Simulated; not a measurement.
# WCu2S4, r2SCAN: a self-consistent calculation at fixed positions

Program: an electronic-structure code (development build), plane waves with its own PAW datasets. The cell is a slab in vacuum. It was generated, and needn't be a real material.

## Input

Lengths are in Å, energies in eV and positions fractional. Keys for the starting density, mixing and convergence are left out.

```yaml
crystal:
  lattice:
    - [5.482225, 0.0, 0.0]
    - [2.789869, -5.670305, 0.0]
    - [0.0, 0.0, 21.37826903]
  atoms:
    - { symbol: W, position: [0.884069, 0.187037, 0.48440506] }
    - { symbol: Cu, position: [0.850696, 0.409932, 0.60239999] }
    - { symbol: Cu, position: [0.40321, 0.187752, 0.48386666] }
    - { symbol: S, position: [0.175604, 0.081462, 0.56408779] }
    - { symbol: S, position: [0.535194, 0.466257, 0.50859269] }
    - { symbol: S, position: [0.790067, 0.895195, 0.44679958] }
    - { symbol: S, position: [0.141751, 0.24727, 0.39760001] }
kpoints:
  mp_grid: { grid: [4, 3, 1], shift: [0.5, 0.0, 0.0] }
magnetization:
  spin_polarized: false
scf:
  occupations: { method: gaussian, width: 0.0106 }
  lower_state_search: "off"
hamiltonian:
  pseudopotentials: { kind: paw }
  xc: r2scan
efield:
  axis: 3
  dipole_correction: true
basis:
  ecutwfc: 500
```

## Result

- Free energy: -27282.6457 eV per cell, -3897.5208 eV per atom (its zero depends on the PAW datasets)
- Energy extrapolated to zero smearing: -27282.6457 eV per cell
- Valence electrons: 76
- k-points at the start of the run: 6
- Spin: not polarised

Electrons near each atom are the smooth valence density's integral over a sphere (radii in Å: W 1.40, Cu 1.40, S 1.32). The spheres may overlap, only waves up to 11 Å⁻¹ are summed, and the values aren't ionic charges.

| Atom | Electrons |
|---|---|
| W 1 | 12.93 |
| Cu 2 | 18.25 |
| Cu 3 | 18.95 |
| S 4 | 5.54 |
| S 5 | 5.80 |
| S 6 | 5.34 |
| S 7 | 5.21 |

Long-wave Fourier components of the smooth valence density, as its integral over the cell times exp(-iG·r), in electrons:

| h k l | d, Å | Re | Im |
|---|---|---|---|
| 0 0 1 | 21.378 | -69.3 | 5.09 |
| 0 0 2 | 10.689 | 51.8 | -7.14 |
| 0 0 3 | 7.126 | -30.5 | 4.36 |
| 0 1 0 | 5.670 | -0.14 | -41.1 |
| 0 1 1 | 5.481 | 0.05 | 28.2 |
| 0 1 -1 | 5.481 | -4.14 | 47.4 |
| 0 0 4 | 5.345 | 13.1 | 2.98 |
| 0 1 2 | 5.009 | 4.65 | -13.6 |
| 0 1 -2 | 5.009 | 10.4 | -44.9 |
| 1 1 0 | 4.952 | -6.69 | -15.6 |
| 1 0 0 | 4.919 | 5.71 | 8.76 |
| 1 1 1 | 4.825 | 17.6 | 14.0 |
| 1 1 -1 | 4.825 | -6.15 | 8.79 |
| 1 0 1 | 4.794 | -10.4 | -1.64 |

This state isn't known to be the ground state.
